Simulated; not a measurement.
# BaB6Hf2Si2Te2, r2SCAN: a self-consistent calculation at fixed positions

Program: an electronic-structure code (development build), plane waves with its own PAW datasets. The cell is a stack of two films. It was generated, and needn't be a real material.

## Input

Lengths are in Å, energies in eV and positions fractional. Keys for the starting density, mixing and convergence are left out.

```yaml
crystal:
  lattice:
    - [3.839566, 0.05444, -0.01376]
    - [0.05444, 3.815402, -0.047947]
    - [-0.048132, -0.167711, 13.920097]
  atoms:
    - { symbol: Ba, position: [0.652115, 0.478067, 0.232527] }
    - { symbol: B, position: [0.870461, 0.99873, 0.037874] }
    - { symbol: B, position: [0.162452, 0.71656, 0.041677] }
    - { symbol: B, position: [0.424563, 0.995285, 0.048261] }
    - { symbol: B, position: [0.167161, 0.300341, 0.042722] }
    - { symbol: B, position: [0.120538, 0.049439, 0.302164] }
    - { symbol: B, position: [0.130441, 0.042472, 0.161164] }
    - { symbol: Hf, position: [0.088085, 0.023046, 0.79678] }
    - { symbol: Hf, position: [0.577191, 0.501426, 0.533265] }
    - { symbol: Si, position: [0.077078, 0.546981, 0.67681] }
    - { symbol: Si, position: [0.619954, 0.035319, 0.65766] }
    - { symbol: Te, position: [0.11023, 0.066674, 0.45473] }
    - { symbol: Te, position: [0.55974, 0.5561, 0.885101] }
kpoints:
  mp_grid: { grid: [5, 5, 2], shift: [0.0, 0.5, 0.5] }
magnetization:
  spin_polarized: false
scf:
  occupations: { method: fermi_dirac, width: 0.0177 }
  lower_state_search: "off"
hamiltonian:
  pseudopotentials: { kind: paw }
  xc: r2scan
basis:
  ecutwfc: 500
```

## Result

- Free energy: -53631.3405 eV per cell, -4125.4877 eV per atom (its zero depends on the PAW datasets)
- Energy extrapolated to zero smearing: -53631.3365 eV per cell
- Valence electrons: 120
- k-points at the start of the run: 25
- Spin: not polarised

Electrons near each atom are the smooth valence density's integral over a sphere (radii in Å: Ba 1.40, B 1.15, Hf 1.40, Si 1.40, Te 1.40). The spheres may overlap, only waves up to 11 Å⁻¹ are summed, and the values aren't ionic charges.

| Atom | Electrons |
|---|---|
| Ba 1 | 7.55 |
| B 2 | 3.46 |
| B 3 | 3.81 |
| B 4 | 3.73 |
| B 5 | 3.66 |
| B 6 | 2.73 |
| B 7 | 2.81 |
| Hf 8 | 24.18 |
| Hf 9 | 24.24 |
| Si 10 | 3.66 |
| Si 11 | 3.65 |
| Te 12 | 14.39 |
| Te 13 | 14.22 |

Long-wave Fourier components of the smooth valence density, as its integral over the cell times exp(-iG·r), in electrons:

| h k l | d, Å | Re | Im |
|---|---|---|---|
| 0 0 1 | 13.917 | -11.6 | 24.4 |
| 0 0 2 | 6.958 | 10.5 | 11.9 |
| 0 0 3 | 4.639 | -40.6 | 0.30 |
| 1 0 0 | 3.838 | -0.95 | -5.16 |
| 0 1 0 | 3.813 | 0.82 | -4.87 |
| 1 0 -1 | 3.706 | 3.53 | -8.46 |
| 0 1 -1 | 3.701 | 12.4 | 0.58 |
| 1 0 1 | 3.694 | 11.2 | -1.22 |
| 0 1 1 | 3.655 | 6.70 | 11.7 |
| 0 0 4 | 3.479 | 19.7 | -21.6 |
| 0 1 -2 | 3.379 | -21.5 | -12.0 |
| 1 0 -2 | 3.370 | -29.3 | -2.79 |
| 1 0 2 | 3.352 | -12.8 | 17.1 |
| 0 1 2 | 3.310 | -21.1 | 12.6 |

This state isn't known to be the ground state.
